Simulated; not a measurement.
# F6KRb2Bi, BLYP: a self-consistent calculation at fixed positions

Program: an electronic-structure code (development build), plane waves with its own PAW datasets. The cell is strained, with displaced atoms. It was generated, and needn't be a real material.

## Input

Lengths are in Å, energies in eV and positions fractional. Keys for the starting density, mixing and convergence are left out.

```yaml
crystal:
  lattice:
    - [0.014811, 4.639004, 4.68074]
    - [4.669042, 0.020271, 4.67528]
    - [4.672252, 4.636755, 0.01706]
  atoms:
    - { symbol: F, position: [0.71932, 0.276871, 0.237086] }
    - { symbol: F, position: [0.192253, 0.762185, 0.257306] }
    - { symbol: F, position: [0.264382, 0.758487, 0.768367] }
    - { symbol: F, position: [0.760831, 0.205872, 0.769454] }
    - { symbol: F, position: [0.197858, 0.269276, 0.781288] }
    - { symbol: F, position: [0.793955, 0.753237, 0.192507] }
    - { symbol: K, position: [0.498593, 0.484389, 0.501862] }
    - { symbol: Rb, position: [0.264092, 0.291369, 0.195065] }
    - { symbol: Rb, position: [0.749467, 0.761951, 0.756299] }
    - { symbol: Bi, position: [0.003164, 0.976528, 0.03839] }
kpoints:
  mp_grid: { grid: [4, 4, 4], shift: [0.0, 0.5, 0.0] }
magnetization:
  spin_polarized: false
scf:
  occupations: { method: fermi_dirac }
  lower_state_search: "off"
hamiltonian:
  pseudopotentials: { kind: paw }
  xc: blyp
basis:
  ecutwfc: 420
```

## Result

- Free energy: -25401.5163 eV per cell, -2540.1516 eV per atom (its zero depends on the PAW datasets)
- Energy extrapolated to zero smearing: -25401.5163 eV per cell
- Valence electrons: 84
- k-points at the start of the run: 32
- Spin: not polarised

Electrons near each atom are the smooth valence density's integral over a sphere (radii in Å: F 0.96, K 1.40, Rb 1.40, Bi 1.40). The spheres may overlap, only waves up to 11 Å⁻¹ are summed, and the values aren't ionic charges.

| Atom | Electrons |
|---|---|
| F 1 | 6.70 |
| F 2 | 6.81 |
| F 3 | 6.68 |
| F 4 | 6.69 |
| F 5 | 6.69 |
| F 6 | 6.74 |
| K 7 | 8.01 |
| Rb 8 | 7.43 |
| Rb 9 | 7.43 |
| Bi 10 | 13.01 |

Long-wave Fourier components of the smooth valence density, as its integral over the cell times exp(-iG·r), in electrons:

| h k l | d, Å | Re | Im |
|---|---|---|---|
| 1 1 1 | 5.393 | 6.65 | -1.92 |
| 1 0 0 | 5.370 | 8.64 | 0.25 |
| 0 0 1 | 5.367 | 12.1 | -1.84 |
| 0 1 0 | 5.362 | 3.92 | 1.34 |
| 1 1 0 | 4.669 | 18.5 | 7.61 |
| 0 1 1 | 4.663 | 17.5 | 1.75 |
| 1 0 1 | 4.628 | 18.1 | -3.03 |
| 1 2 1 | 3.304 | 11.3 | 4.80 |
| 1 0 -1 | 3.296 | 12.6 | 2.61 |
| 2 1 1 | 3.295 | 12.5 | -5.90 |
| 1 1 2 | 3.291 | 10.9 | -0.20 |
| 0 1 -1 | 3.279 | 11.0 | -0.51 |
| 1 -1 0 | 3.278 | 12.0 | -1.95 |
| 2 2 1 | 2.820 | 3.58 | -0.57 |

This state isn't known to be the ground state.
